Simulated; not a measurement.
# Mg2W2O8, LDA +U: a self-consistent calculation at fixed positions

Program: an electronic-structure code (development build), plane waves with its own PAW datasets. The cell is strained, with displaced atoms. It was generated, and needn't be a real material.

## Input

Lengths are in Å, energies in eV and positions fractional. Keys for the starting density, mixing and convergence are left out.

```yaml
crystal:
  lattice:
    - [4.756424, 0.049703, -0.00213]
    - [0.06015, 5.711207, -0.123686]
    - [-0.074794, -0.108371, 5.027343]
  atoms:
    - { symbol: Mg, position: [0.497523, 0.676292, 0.226516] }
    - { symbol: Mg, position: [0.511715, 0.338555, 0.732033] }
    - { symbol: W, position: [0.016747, 0.159814, 0.247327] }
    - { symbol: W, position: [0.993438, 0.821119, 0.724733] }
    - { symbol: O, position: [0.216587, 0.113707, 0.969167] }
    - { symbol: O, position: [0.759306, 0.063078, 0.53385] }
    - { symbol: O, position: [0.775292, 0.900725, 0.056457] }
    - { symbol: O, position: [0.231469, 0.874977, 0.449698] }
    - { symbol: O, position: [0.24924, 0.391901, 0.392515] }
    - { symbol: O, position: [0.755893, 0.368892, 0.086969] }
    - { symbol: O, position: [0.777094, 0.599678, 0.616444] }
    - { symbol: O, position: [0.23876, 0.608911, 0.879512] }
kpoints:
  mp_grid: { grid: [4, 3, 4], shift: [0.5, 0.0, 0.5] }
magnetization:
  spin_polarized: false
scf:
  occupations: { method: fermi_dirac }
  lower_state_search: "off"
hamiltonian:
  pseudopotentials: { kind: paw }
  xc: lda
  hubbard:
    projectors: all-electron-ortho-atomic
    sites: [{ species: W, l: d, u_eff: 1.37 }]
basis:
  ecutwfc: 420
```

## Result

- Free energy: -28509.6088 eV per cell, -2375.8007 eV per atom (its zero depends on the PAW datasets)
- Energy extrapolated to zero smearing: -28509.6088 eV per cell
- Valence electrons: 96
- k-points at the start of the run: 24
- Spin: not polarised

Electrons near each atom are the smooth valence density's integral over a sphere (radii in Å: Mg 1.40, W 1.40, O 0.95). The spheres may overlap, only waves up to 11 Å⁻¹ are summed, and the values aren't ionic charges.

| Atom | Electrons |
|---|---|
| Mg 1 | 9.30 |
| Mg 2 | 9.32 |
| W 3 | 13.63 |
| W 4 | 13.77 |
| O 5 | 5.86 |
| O 6 | 5.75 |
| O 7 | 5.73 |
| O 8 | 5.81 |
| O 9 | 5.71 |
| O 10 | 5.68 |
| O 11 | 5.83 |
| O 12 | 5.73 |

Eigenvalues of the Hubbard occupation matrices (for one spin):

- W 3 5d: 0.35 0.36 0.37 0.40 0.41
- W 4 5d: 0.35 0.36 0.37 0.40 0.41

Long-wave Fourier components of the smooth valence density, as its integral over the cell times exp(-iG·r), in electrons:

| h k l | d, Å | Re | Im |
|---|---|---|---|
| 0 1 0 | 5.706 | 3.08 | 1.63 |
| 0 0 1 | 5.024 | -0.84 | -0.39 |
| 1 0 0 | 4.755 | 8.18 | -0.11 |
| 0 1 -1 | 3.854 | 6.33 | 1.49 |
| 0 1 1 | 3.693 | -7.25 | -5.66 |
| 1 1 0 | 3.690 | 16.4 | 2.14 |
| 1 -1 0 | 3.617 | 16.8 | 0.48 |
| 1 0 -1 | 3.479 | 1.46 | 0.06 |
| 1 0 1 | 3.429 | -2.87 | 0.88 |
| 1 1 -1 | 3.031 | 23.8 | -4.49 |
| 1 -1 1 | 2.958 | 26.1 | 0.85 |
| 1 1 1 | 2.920 | -24.1 | -4.53 |
| 1 -1 -1 | 2.913 | -23.0 | 3.90 |
| 0 2 0 | 2.853 | -6.51 | 1.14 |

This state isn't known to be the ground state.
